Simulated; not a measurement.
# B2Sn5Rh5, PBE: a self-consistent calculation at fixed positions

Program: an electronic-structure code (development build), plane waves with its own PAW datasets. The cell is a crystal's, with a point defect. It was generated, and needn't be a real material.

## Input

Lengths are in Å, energies in eV and positions fractional. Keys for the starting density, mixing and convergence are left out.

```yaml
crystal:
  lattice:
    - [3.370707, 5.851961, -0.008335]
    - [-3.441431, 5.892793, -0.068822]
    - [0.051482, -0.037915, 5.702099]
  atoms:
    - { symbol: B, position: [0.005808, 0.002087, 0.517392] }
    - { symbol: Sn, position: [0.014287, 0.580653, 0.996151] }
    - { symbol: Sn, position: [0.59516, 0.3911, 0.97207] }
    - { symbol: Sn, position: [0.415056, 0.989513, 0.013574] }
    - { symbol: B, position: [0.968396, 0.031387, 0.985323] }
    - { symbol: Sn, position: [0.331953, 0.333735, 0.472423] }
    - { symbol: Sn, position: [0.673006, 0.671425, 0.484965] }
    - { symbol: Rh, position: [0.253317, 0.74528, 0.259565] }
    - { symbol: Rh, position: [0.769864, 0.969148, 0.717718] }
    - { symbol: Rh, position: [0.270908, 0.74606, 0.758573] }
    - { symbol: Rh, position: [0.752725, 0.99437, 0.249499] }
    - { symbol: Rh, position: [0.972476, 0.263284, 0.745145] }
kpoints:
  mp_grid: { grid: [3, 3, 3], shift: [0.5, 0.5, 0.0] }
magnetization:
  spin_polarized: false
scf:
  occupations: { method: cold, width: 0.1764 }
  lower_state_search: "off"
hamiltonian:
  pseudopotentials: { kind: paw }
  xc: pbe
basis:
  ecutwfc: 420
```

## Result

- Free energy: -62449.8004 eV per cell, -5204.1500 eV per atom (its zero depends on the PAW datasets)
- Energy extrapolated to zero smearing: -62449.7976 eV per cell
- Valence electrons: 161
- k-points at the start of the run: 14
- Spin: not polarised

Electrons near each atom are the smooth valence density's integral over a sphere (radii in Å: B 1.15, Sn 1.40, Rh 1.40). The spheres may overlap, only waves up to 11 Å⁻¹ are summed, and the values aren't ionic charges.

| Atom | Electrons |
|---|---|
| B 1 | 2.86 |
| Sn 2 | 12.22 |
| Sn 3 | 12.30 |
| Sn 4 | 12.22 |
| B 5 | 2.76 |
| Sn 6 | 12.08 |
| Sn 7 | 12.16 |
| Rh 8 | 16.25 |
| Rh 9 | 16.46 |
| Rh 10 | 16.33 |
| Rh 11 | 16.37 |
| Rh 12 | 16.43 |

Long-wave Fourier components of the smooth valence density, as its integral over the cell times exp(-iG·r), in electrons:

| h k l | d, Å | Re | Im |
|---|---|---|---|
| 0 1 0 | 5.922 | 13.1 | 17.2 |
| 1 1 0 | 5.872 | 14.4 | 14.7 |
| 1 0 0 | 5.862 | -0.10 | 2.74 |
| 0 0 1 | 5.701 | 8.09 | 13.2 |
| 0 1 -1 | 4.153 | -10.8 | 0.78 |
| 1 1 -1 | 4.117 | -10.9 | -6.07 |
| 1 0 1 | 4.105 | -2.19 | 11.3 |
| 1 0 -1 | 4.069 | 6.03 | -16.8 |
| 1 1 1 | 4.064 | 18.7 | 2.92 |
| 0 1 1 | 4.063 | 12.1 | -3.78 |
| 1 2 0 | 3.411 | -3.53 | 25.5 |
| 1 -1 0 | 3.405 | -14.9 | 21.1 |
| 2 1 0 | 3.377 | -13.4 | -16.4 |
| 0 2 0 | 2.961 | -3.38 | 7.15 |

This state isn't known to be the ground state.
